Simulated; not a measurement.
# NaS4, PBE: a self-consistent calculation at fixed positions

Program: an electronic-structure code (development build), plane waves with its own PAW datasets. The system is an isolated atom, molecule or cluster in a periodic box.

## Input

Lengths are in Å, energies in eV and positions fractional. Keys for the starting density, mixing and convergence are left out.

```yaml
crystal:
  lattice:
    - [13.191152, 0.0, 0.0]
    - [0.0, 13.191152, 0.0]
    - [0.0, 0.0, 13.191152]
  atoms:
    - { symbol: Na, position: [0.5, 0.5, 0.5] }
    - { symbol: S, position: [0.594952192, 0.594952192, 0.594952192] }
    - { symbol: S, position: [0.594952192, 0.405047808, 0.405047808] }
    - { symbol: S, position: [0.405047808, 0.594952192, 0.405047808] }
    - { symbol: S, position: [0.405047808, 0.405047808, 0.594952192] }
kpoints:
  mp_grid: { grid: [1, 1, 1], shift: [0.0, 0.0, 0.0] }
magnetization:
  spin_polarized: true
scf:
  occupations: { method: fermi_dirac }
hamiltonian:
  pseudopotentials: { kind: paw }
  xc: pbe
basis:
  ecutwfc: 420
```

## Result

- Free energy: -5083.7454 eV per cell, -1016.7491 eV per atom (its zero depends on the PAW datasets)
- Energy extrapolated to zero smearing: -5083.6411 eV per cell
- Valence electrons: 33
- k-points at the start of the run: 1
- Spin: collinear
- Total spin moment of the cell: about 7.0 μB

Electrons near each atom are the smooth valence density's integral over a sphere (radii in Å: Na 1.40, S 1.32). The spheres may overlap, only waves up to 11 Å⁻¹ are summed, and the values aren't ionic charges. The spin moments are the program's own, from other spheres that don't overlap.

| Atom | Electrons | Spin moment, μB |
|---|---|---|
| Na 1 | 9.46 | 0.05 |
| S 2 | 4.86 | 0.93 |
| S 3 | 4.86 | 0.93 |
| S 4 | 4.86 | 0.93 |
| S 5 | 4.86 | 0.93 |

Long-wave Fourier components of the smooth valence density, as its integral over the cell times exp(-iG·r), in electrons:

| h k l | d, Å | Re | Im |
|---|---|---|---|
| 0 0 1 | 13.191 | -27.7 | 0.00 |
| 0 1 0 | 13.191 | -27.7 | 0.00 |
| 1 0 0 | 13.191 | -27.7 | 0.00 |
| 0 1 1 | 9.328 | 23.6 | 0.00 |
| 0 1 -1 | 9.328 | 23.6 | 0.00 |
| 1 0 1 | 9.328 | 23.6 | 0.00 |
| 1 0 -1 | 9.328 | 23.6 | 0.00 |
| 1 1 0 | 9.328 | 23.6 | 0.00 |
| 1 -1 0 | 9.328 | 23.6 | 0.00 |
| 1 1 1 | 7.616 | -20.2 | -3.69 |
| 1 1 -1 | 7.616 | -20.2 | 3.69 |
| 1 -1 1 | 7.616 | -20.2 | 3.69 |
| 1 -1 -1 | 7.616 | -20.2 | -3.69 |
| 0 0 2 | 6.596 | 15.6 | 0.00 |

This state isn't known to be the ground state.
